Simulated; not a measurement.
# PtCdN6C6, PBE: a self-consistent calculation at fixed positions

Program: an electronic-structure code (development build), plane waves with its own PAW datasets. The cell is strained, with displaced atoms. It was generated, and needn't be a real material.

## Input

Lengths are in Å, energies in eV and positions fractional. Keys for the starting density, mixing and convergence are left out.

```yaml
crystal:
  lattice:
    - [-0.0125215, 5.67229347, 5.54102638]
    - [5.36785802, 0.17898659, 5.34951829]
    - [5.47411704, 5.58704439, 0.07272757]
  atoms:
    - { symbol: Pt, position: [0.9971404, 0.99962524, 0.99687166] }
    - { symbol: Cd, position: [0.485485, 0.49483246, 0.50886132] }
    - { symbol: "N", position: [0.28838714, 0.27795618, 0.7148446] }
    - { symbol: "N", position: [0.71737911, 0.72528669, 0.28233813] }
    - { symbol: "N", position: [0.70066355, 0.27779064, 0.30247933] }
    - { symbol: "N", position: [0.27583926, 0.71786638, 0.72806103] }
    - { symbol: "N", position: [0.29411108, 0.69666318, 0.29052456] }
    - { symbol: "N", position: [0.71731842, 0.28181144, 0.70241251] }
    - { symbol: C, position: [0.19310822, 0.18952358, 0.81222978] }
    - { symbol: C, position: [0.82106109, 0.80075376, 0.19946079] }
    - { symbol: C, position: [0.8118344, 0.18426365, 0.18881194] }
    - { symbol: C, position: [0.18356752, 0.81993587, 0.81749053] }
    - { symbol: C, position: [0.19767246, 0.8116394, 0.18669503] }
    - { symbol: C, position: [0.81316602, 0.19474814, 0.81006896] }
kpoints:
  mp_grid: { grid: [3, 3, 3], shift: [0.0, 0.0, 0.0] }
magnetization:
  spin_polarized: false
scf:
  occupations: { method: cold, width: 0.015 }
  lower_state_search: "off"
hamiltonian:
  pseudopotentials: { kind: paw }
  xc: pbe
basis:
  ecutwfc: 420
```

## Result

- Free energy: -24575.7669 eV per cell, -1755.4119 eV per atom (its zero depends on the PAW datasets)
- Energy extrapolated to zero smearing: -24575.7669 eV per cell
- Valence electrons: 92
- k-points at the start of the run: 14
- Spin: not polarised

Electrons near each atom are the smooth valence density's integral over a sphere (radii in Å: Pt 1.40, Cd 1.40, N 1.02, C 1.06). The spheres may overlap, only waves up to 11 Å⁻¹ are summed, and the values aren't ionic charges.

| Atom | Electrons |
|---|---|
| Pt 1 | 17.61 |
| Cd 2 | 18.64 |
| N 3 | 5.79 |
| N 4 | 5.79 |
| N 5 | 5.39 |
| N 6 | 5.63 |
| N 7 | 5.44 |
| N 8 | 5.35 |
| C 9 | 5.34 |
| C 10 | 5.44 |
| C 11 | 4.77 |
| C 12 | 5.26 |
| C 13 | 4.77 |
| C 14 | 4.72 |

Long-wave Fourier components of the smooth valence density, as its integral over the cell times exp(-iG·r), in electrons:

| h k l | d, Å | Re | Im |
|---|---|---|---|
| 1 0 0 | 6.412 | -0.63 | -1.52 |
| 1 1 1 | 6.390 | 0.38 | -0.92 |
| 0 0 1 | 6.281 | -1.04 | 1.31 |
| 0 1 0 | 6.119 | -0.19 | -0.70 |
| 1 0 1 | 5.535 | 51.1 | 0.55 |
| 0 1 1 | 5.426 | 50.8 | 1.45 |
| 1 1 0 | 5.403 | 50.0 | 3.45 |
| 2 1 1 | 3.964 | 19.6 | 4.56 |
| 1 1 2 | 3.910 | 20.2 | 0.92 |
| 1 0 -1 | 3.872 | 19.5 | 0.41 |
| 1 -1 0 | 3.840 | 19.8 | 0.87 |
| 1 2 1 | 3.786 | 18.7 | 3.06 |
| 0 1 -1 | 3.776 | 19.0 | 1.69 |
| 2 1 2 | 3.379 | -0.41 | -0.24 |

This state isn't known to be the ground state.
